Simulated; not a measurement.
# In4F12, r2SCAN: a self-consistent calculation at fixed positions

Program: an electronic-structure code (development build), plane waves with its own PAW datasets. The cell is a known structure type with other elements put in, at an estimated volume. It was generated, and needn't be a real material.

## Input

Lengths are in Å, energies in eV and positions fractional. Keys for the starting density, mixing and convergence are left out.

```yaml
crystal:
  lattice:
    - [6.262934, 0.0, 0.0]
    - [0.0, 6.749864, 0.0]
    - [0.0, 0.0, 4.317582]
  atoms:
    - { symbol: In, position: [0.3677, 0.25, 0.0608] }
    - { symbol: In, position: [0.1323, 0.75, 0.5608] }
    - { symbol: In, position: [0.8677, 0.25, 0.4392] }
    - { symbol: In, position: [0.6323, 0.75, 0.9392] }
    - { symbol: F, position: [0.5228, 0.25, 0.5875] }
    - { symbol: F, position: [0.9772, 0.75, 0.0875] }
    - { symbol: F, position: [0.0228, 0.25, 0.9125] }
    - { symbol: F, position: [0.4772, 0.75, 0.4125] }
    - { symbol: F, position: [0.1638, 0.0639, 0.3781] }
    - { symbol: F, position: [0.3362, 0.9361, 0.8781] }
    - { symbol: F, position: [0.6638, 0.4361, 0.1219] }
    - { symbol: F, position: [0.8362, 0.5639, 0.6219] }
    - { symbol: F, position: [0.8362, 0.9361, 0.6219] }
    - { symbol: F, position: [0.6638, 0.0639, 0.1219] }
    - { symbol: F, position: [0.3362, 0.5639, 0.8781] }
    - { symbol: F, position: [0.1638, 0.4361, 0.3781] }
kpoints:
  mp_grid: { grid: [3, 3, 4], shift: [0.0, 0.0, 0.0] }
magnetization:
  spin_polarized: false
scf:
  occupations: { method: fermi_dirac, width: 0.0862 }
  lower_state_search: "off"
hamiltonian:
  pseudopotentials: { kind: paw }
  xc: r2scan
basis:
  ecutwfc: 500
```

## Result

- Free energy: -32173.1037 eV per cell, -2010.8190 eV per atom (its zero depends on the PAW datasets)
- Energy extrapolated to zero smearing: -32173.1037 eV per cell
- Valence electrons: 136
- k-points at the start of the run: 12
- Spin: not polarised

Electrons near each atom are the smooth valence density's integral over a sphere (radii in Å: In 1.40, F 0.96). The spheres may overlap, only waves up to 11 Å⁻¹ are summed, and the values aren't ionic charges.

| Atom | Electrons |
|---|---|
| In 1 | 11.12 |
| In 2 | 11.12 |
| In 3 | 11.12 |
| In 4 | 11.12 |
| F 5 | 6.73 |
| F 6 | 6.73 |
| F 7 | 6.73 |
| F 8 | 6.73 |
| F 9 | 6.75 |
| F 10 | 6.75 |
| F 11 | 6.75 |
| F 12 | 6.75 |
| F 13 | 6.75 |
| F 14 | 6.75 |
| F 15 | 6.75 |
| F 16 | 6.75 |

Long-wave Fourier components of the smooth valence density, as the integral over the cell of the density times exp(-iG·r), in electrons:

| h k l | d, Å | Re | Im |
|---|---|---|---|
| 0 1 1 | 3.637 | -13.1 | 0.00 |
| 0 1 -1 | 3.637 | 13.1 | 0.00 |
| 1 0 1 | 3.555 | -18.5 | 0.00 |
| 1 0 -1 | 3.555 | -18.5 | 0.00 |
| 0 2 0 | 3.375 | -23.3 | 0.00 |
| 1 1 1 | 3.145 | -13.0 | 0.00 |
| 1 1 -1 | 3.145 | -13.0 | 0.00 |
| 1 -1 1 | 3.145 | 13.0 | 0.00 |
| 1 -1 -1 | 3.145 | 13.0 | 0.00 |
| 2 0 0 | 3.131 | -2.20 | 0.00 |
| 2 1 0 | 2.841 | 7.48 | 0.00 |
| 2 -1 0 | 2.841 | -7.48 | 0.00 |
| 2 0 1 | 2.535 | -11.9 | 0.00 |
| 2 0 -1 | 2.535 | 11.9 | 0.00 |

This state isn't known to be the ground state.
